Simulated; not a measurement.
# Nd2K2N4, PBE: a self-consistent calculation at fixed positions

Program: an electronic-structure code (development build), plane waves with its own PAW datasets. The cell is a known structure type with other elements put in, at an estimated volume. It was generated, and needn't be a real material.

## Input

Lengths are in Å, energies in eV and positions fractional. Keys for the starting density, mixing and convergence are left out.

```yaml
crystal:
  lattice:
    - [1.91851149, 3.32295895, 0.0]
    - [-1.91851149, 3.32295895, 0.0]
    - [0.0, -4.4306126, 13.35719829]
  atoms:
    - { symbol: Nd, position: [0.5, 0.5, 0.25] }
    - { symbol: Nd, position: [0.5, 0.5, 0.75] }
    - { symbol: K, position: [0.0, 0.0, 0.0] }
    - { symbol: K, position: [0.0, 0.0, 0.5] }
    - { symbol: "N", position: [0.23618, 0.23618, 0.35427] }
    - { symbol: "N", position: [0.23618, 0.23618, 0.85427] }
    - { symbol: "N", position: [0.76382, 0.76382, 0.14573] }
    - { symbol: "N", position: [0.76382, 0.76382, 0.64573] }
kpoints:
  mp_grid: { grid: [6, 6, 2], shift: [0.5, 0.5, 0.0] }
magnetization:
  spin_polarized: true
scf:
  occupations: { method: fermi_dirac, width: 0.0101 }
hamiltonian:
  pseudopotentials: { kind: paw }
  xc: pbe
basis:
  ecutwfc: 420
```

## Result

- Free energy: -19273.9616 eV per cell, -2409.2452 eV per atom (its zero depends on the PAW datasets)
- Energy extrapolated to zero smearing: -19273.9615 eV per cell
- Valence electrons: 66
- k-points at the start of the run: 24
- Spin: collinear
- Total spin moment of the cell: about 2.0 μB

Electrons near each atom are the smooth valence density's integral over a sphere (radii in Å: Nd 1.40, K 1.40, N 1.02). The spheres may overlap, only waves up to 11 Å⁻¹ are summed, and the values aren't ionic charges. The spin moments are the program's own, from other spheres that don't overlap.

| Atom | Electrons | Spin moment, μB |
|---|---|---|
| Nd 1 | 11.43 | 2.74 |
| Nd 2 | 11.43 | 2.74 |
| K 3 | 7.86 | -0.02 |
| K 4 | 7.86 | -0.02 |
| N 5 | 4.51 | -0.82 |
| N 6 | 4.51 | -0.82 |
| N 7 | 4.51 | -0.82 |
| N 8 | 4.51 | -0.82 |

Long-wave Fourier components of the smooth valence density, as its integral over the cell times exp(-iG·r), in electrons:

| h k l | d, Å | Re | Im |
|---|---|---|---|
| 0 0 2 | 6.679 | -12.7 | 0.00 |
| 0 0 4 | 3.339 | 12.9 | 0.00 |
| 1 0 0 | 3.278 | -2.14 | 0.00 |
| 1 1 -2 | 3.278 | -2.15 | 0.00 |
| 0 1 0 | 3.278 | -2.14 | 0.00 |
| 1 0 -2 | 3.154 | 10.3 | 0.00 |
| 1 1 0 | 3.154 | 10.3 | 0.00 |
| 0 1 -2 | 3.154 | 10.3 | 0.00 |
| 1 0 2 | 2.769 | 33.2 | 0.00 |
| 0 1 2 | 2.769 | 33.2 | 0.00 |
| 1 1 -4 | 2.769 | 33.2 | 0.00 |
| 1 0 -4 | 2.558 | 3.00 | 0.00 |
| 1 1 2 | 2.558 | 3.00 | 0.00 |
| 0 1 -4 | 2.558 | 3.00 | 0.00 |

This state isn't known to be the ground state. An open f shell has many self-consistent states, and a run often ends in a higher one.
